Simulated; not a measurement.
# Tm4S6, PBE: a self-consistent calculation at fixed positions

Program: an electronic-structure code (development build), plane waves with its own PAW datasets. The cell matches entry 9007753 of the Crystallography Open Database, at 1.007 times its volume per atom.

## Input

Lengths are in Å, energies in eV and positions fractional. Keys for the starting density, mixing and convergence are left out.

```yaml
crystal:
  lattice:
    - [6.784504, 0.0, 0.0]
    - [-3.392252, 1.958514, 6.093493]
    - [-3.392252, -5.875553, 0.0]
  atoms:
    - { symbol: Tm, position: [0.70014, 0.05021, 0.35007] }
    - { symbol: Tm, position: [0.29986, 0.44979, 0.14993] }
    - { symbol: Tm, position: [0.29986, 0.94979, 0.64993] }
    - { symbol: Tm, position: [0.70014, 0.55021, 0.85007] }
    - { symbol: S, position: [0.8026, 0.75, 0.25] }
    - { symbol: S, position: [0.1974, 0.75, 0.9474] }
    - { symbol: S, position: [0.5, 0.75, 0.5526] }
    - { symbol: S, position: [0.1974, 0.25, 0.75] }
    - { symbol: S, position: [0.8026, 0.25, 0.0526] }
    - { symbol: S, position: [0.5, 0.25, 0.4474] }
kpoints:
  mp_grid: { grid: [4, 3, 3], shift: [0.5, 0.5, 0.5] }
magnetization:
  spin_polarized: false
scf:
  occupations: { method: fermi_dirac }
  lower_state_search: "off"
hamiltonian:
  pseudopotentials: { kind: paw }
  xc: pbe
basis:
  ecutwfc: 420
```

## Result

- Free energy: -57074.9577 eV per cell, -5707.4958 eV per atom (its zero depends on the PAW datasets)
- Energy extrapolated to zero smearing: -57074.1843 eV per cell
- Valence electrons: 128
- k-points at the start of the run: 18
- Spin: not polarised

Electrons near each atom are the smooth valence density's integral over a sphere (radii in Å: Tm 1.40, S 1.32). The spheres may overlap, only waves up to 11 Å⁻¹ are summed, and the values aren't ionic charges.

| Atom | Electrons |
|---|---|
| Tm 1 | 20.86 |
| Tm 2 | 20.86 |
| Tm 3 | 20.86 |
| Tm 4 | 20.86 |
| S 5 | 5.38 |
| S 6 | 5.38 |
| S 7 | 5.38 |
| S 8 | 5.38 |
| S 9 | 5.38 |
| S 10 | 5.38 |

Long-wave Fourier components of the smooth valence density, as its integral over the cell times exp(-iG·r), in electrons:

| h k l | d, Å | Re | Im |
|---|---|---|---|
| 0 1 -1 | 4.942 | -27.0 | 0.00 |
| 1 0 0 | 4.942 | -27.0 | 0.00 |
| 1 -1 -1 | 4.942 | -27.0 | 0.00 |
| 0 1 1 | 3.607 | -53.3 | 0.00 |
| 1 1 -1 | 3.607 | -53.3 | 0.00 |
| 1 -2 0 | 3.607 | -53.3 | 0.00 |
| 1 0 -2 | 3.392 | 57.7 | 0.00 |
| 1 -1 1 | 3.392 | 57.7 | 0.00 |
| 2 -1 -1 | 3.392 | 57.7 | 0.00 |
| 0 2 0 | 3.047 | 34.9 | 0.00 |
| 1 1 -2 | 2.964 | 13.1 | 0.00 |
| 1 -2 1 | 2.964 | -13.1 | 0.00 |
| 1 -1 -2 | 2.964 | -13.1 | 0.00 |
| 1 0 1 | 2.964 | 13.1 | 0.00 |

This state isn't known to be the ground state.
